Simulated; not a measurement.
# NiCr2S4, PBE +U with spin-orbit coupling: a self-consistent calculation at fixed positions

Program: an electronic-structure code (development build), plane waves with its own PAW datasets. The cell is strained, with displaced atoms. It was generated, and needn't be a real material.

## Input

Lengths are in Å, energies in eV and positions fractional. Keys for the starting density, mixing and convergence are left out.

```yaml
crystal:
  lattice:
    - [-0.031729, 3.326187, -0.046717]
    - [5.937428, -0.055108, -0.062905]
    - [-2.823576, 1.765773, -5.651739]
  atoms:
    - { symbol: Ni, position: [0.473376, 0.503984, 0.999339], spin: 2, spin_axis: [-0.43043, 0.26918, -0.86155] }
    - { symbol: Cr, position: [0.223343, 0.779709, 0.539019], spin: 3, spin_axis: [-0.43043, 0.26918, -0.86155] }
    - { symbol: Cr, position: [0.760943, 0.204457, 0.478937], spin: 3, spin_axis: [-0.43043, 0.26918, -0.86155] }
    - { symbol: S, position: [0.876969, 0.479688, 0.275582] }
    - { symbol: S, position: [0.094993, 0.57439, 0.75453] }
    - { symbol: S, position: [0.359225, 0.931811, 0.217902] }
    - { symbol: S, position: [0.657099, 0.040185, 0.744453] }
kpoints:
  mp_grid: { grid: [6, 4, 3], shift: [0.0, 0.5, 0.0] }
magnetization:
  noncollinear: true
  spin_orbit: true
scf:
  occupations: { method: gaussian, width: 0.0142 }
hamiltonian:
  pseudopotentials: { kind: paw_fr }
  xc: pbe
  hubbard:
    projectors: all-electron-ortho-atomic
    sites:
      - { species: Cr, l: d, u_eff: 1.59 }
      - { species: Ni, l: d, u_eff: 5.33 }
basis:
  ecutwfc: 420
```

## Result

- Free energy: -16203.3146 eV per cell, -2314.7592 eV per atom (its zero depends on the PAW datasets)
- Energy extrapolated to zero smearing: -16203.3146 eV per cell
- Valence electrons: 70
- k-points at the start of the run: 72
- Spin: spinor wavefunctions
- Total spin moment of the cell: about (-1.7, 1.6, -3.2) μB

Electrons near each atom are the smooth valence density's integral over a sphere (radii in Å: Ni 1.38, Cr 1.40, S 1.32). The spheres may overlap, only waves up to 11 Å⁻¹ are summed, and the values aren't ionic charges. The spin moments are the program's own, under a smooth weight round each atom that overlaps its neighbours', so an atom can show some of a neighbour's spin and they needn't add up to the total.

| Atom | Electrons | Spin moment (x, y, z), μB |
|---|---|---|
| Ni 1 | 17.55 | 0.53, -0.52, 1.07 |
| Cr 2 | 13.79 | -0.94, 0.99, -2.05 |
| Cr 3 | 13.34 | -1.27, 1.05, -2.17 |
| S 4 | 5.46 | 0.03, -0.03, 0.06 |
| S 5 | 5.49 | 0.04, -0.04, 0.08 |
| S 6 | 5.42 | 0.04, -0.04, 0.09 |
| S 7 | 5.60 | -0.01, 0.01, -0.02 |

Eigenvalues of the Hubbard occupation matrices (spin and orbital together):

- Ni 1 3d: 0.26 0.39 0.98 0.98 0.99 0.99 0.99 0.99 0.99 0.99
- Cr 2 3d: 0.11 0.11 0.13 0.32 0.34 0.47 0.50 0.95 0.96 0.97
- Cr 3 3d: 0.09 0.09 0.10 0.25 0.29 0.52 0.53 0.97 0.97 0.98

Long-wave Fourier components of the smooth valence density, as the integral over the cell of the density times exp(-iG·r), in electrons:

| h k l | d, Å | Re | Im |
|---|---|---|---|
| 0 0 1 | 5.656 | -7.43 | 1.53 |
| 0 1 0 | 5.341 | -10.6 | 2.97 |
| 0 1 -1 | 5.171 | -16.3 | 0.15 |
| 0 1 1 | 3.241 | -21.1 | 1.16 |
| 1 0 1 | 3.214 | -14.0 | -2.76 |
| 1 0 0 | 3.166 | -10.3 | -1.62 |
| 0 1 -2 | 3.127 | -16.8 | 0.99 |
| 0 2 -1 | 2.966 | 25.0 | 2.60 |
| 1 -1 1 | 2.925 | 26.5 | 1.38 |
| 1 1 0 | 2.876 | 27.0 | 3.86 |
| 0 0 2 | 2.828 | 20.6 | -2.05 |
| 0 2 0 | 2.671 | 4.02 | -2.83 |
| 1 1 1 | 2.610 | -10.6 | 1.08 |
| 1 -1 2 | 2.603 | 2.26 | 5.02 |

This state isn't known to be the ground state.
